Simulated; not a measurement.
# RbLuO2, a composed functional: a self-consistent calculation at fixed positions

Program: an electronic-structure code (development build), plane waves with its own PAW datasets. The cell is strained, with displaced atoms. It was generated, and needn't be a real material.

## Input

Lengths are in Å, energies in eV and positions fractional. Keys for the starting density, mixing and convergence are left out.

```yaml
crystal:
  lattice:
    - [3.415078, 0.010278, -0.007506]
    - [-1.698639, 2.969145, 0.010508]
    - [-0.020026, -1.968209, 6.42649]
  atoms:
    - { symbol: Rb, position: [0.969392, 0.018624, 0.001466] }
    - { symbol: Lu, position: [0.496539, 0.997174, 0.511386] }
    - { symbol: O, position: [0.22563, 0.454673, 0.666692] }
    - { symbol: O, position: [0.787114, 0.550401, 0.336437] }
kpoints:
  mp_grid: { grid: [4, 4, 2], shift: [0, 0, 0] }
magnetization:
  spin_polarized: false
scf:
  occupations: { method: fermi_dirac }
hamiltonian:
  pseudopotentials: { kind: paw }
  xc: { exchange: pbesol, correlation: pbesol, exx: { coeff: 0.439 } }
basis:
  ecutwfc: 420
```

## Result

The hybrid ran on the mesh above. Its free energy and density were then corrected to a 6×6×3 mesh, by adding the change that a PBEsol run showed between the two meshes.

- Free energy: -19047.1521 eV per cell, -4761.7880 eV per atom (its zero depends on the PAW datasets)
- Valence electrons: 46
- k-points at the start of the run: 20
- Spin: not polarised

Electrons near each atom are the smooth valence density's integral over a sphere (radii in Å: Rb 1.40, Lu 1.40, O 0.95). The spheres may overlap, only waves up to 11 Å⁻¹ are summed, and the values aren't ionic charges.

| Atom | Electrons |
|---|---|
| Rb 1 | 7.52 |
| Lu 2 | 23.09 |
| O 3 | 5.78 |
| O 4 | 5.73 |

Long-wave Fourier components of the smooth valence density, as its integral over the cell times exp(-iG·r), in electrons:

| h k l | d, Å | Re | Im |
|---|---|---|---|
| 0 0 1 | 6.431 | -21.1 | 1.57 |
| 0 0 2 | 3.215 | 17.5 | -2.54 |
| 0 1 -1 | 2.938 | -10.7 | -1.96 |
| 1 0 0 | 2.934 | -11.2 | 0.33 |
| 1 -1 0 | 2.923 | -12.1 | 1.14 |
| 0 1 0 | 2.846 | 12.0 | -0.02 |
| 1 0 -1 | 2.839 | 12.0 | 2.58 |
| 1 -1 1 | 2.820 | 12.1 | 0.29 |
| 1 0 1 | 2.527 | 24.7 | -0.49 |
| 0 1 -2 | 2.526 | 24.3 | 2.17 |
| 1 -1 -1 | 2.526 | 25.0 | 2.08 |
| 0 1 1 | 2.361 | -6.35 | 0.30 |
| 1 0 -2 | 2.355 | -6.03 | -1.94 |
| 1 -1 2 | 2.339 | -5.76 | 2.54 |

This state isn't known to be the ground state.
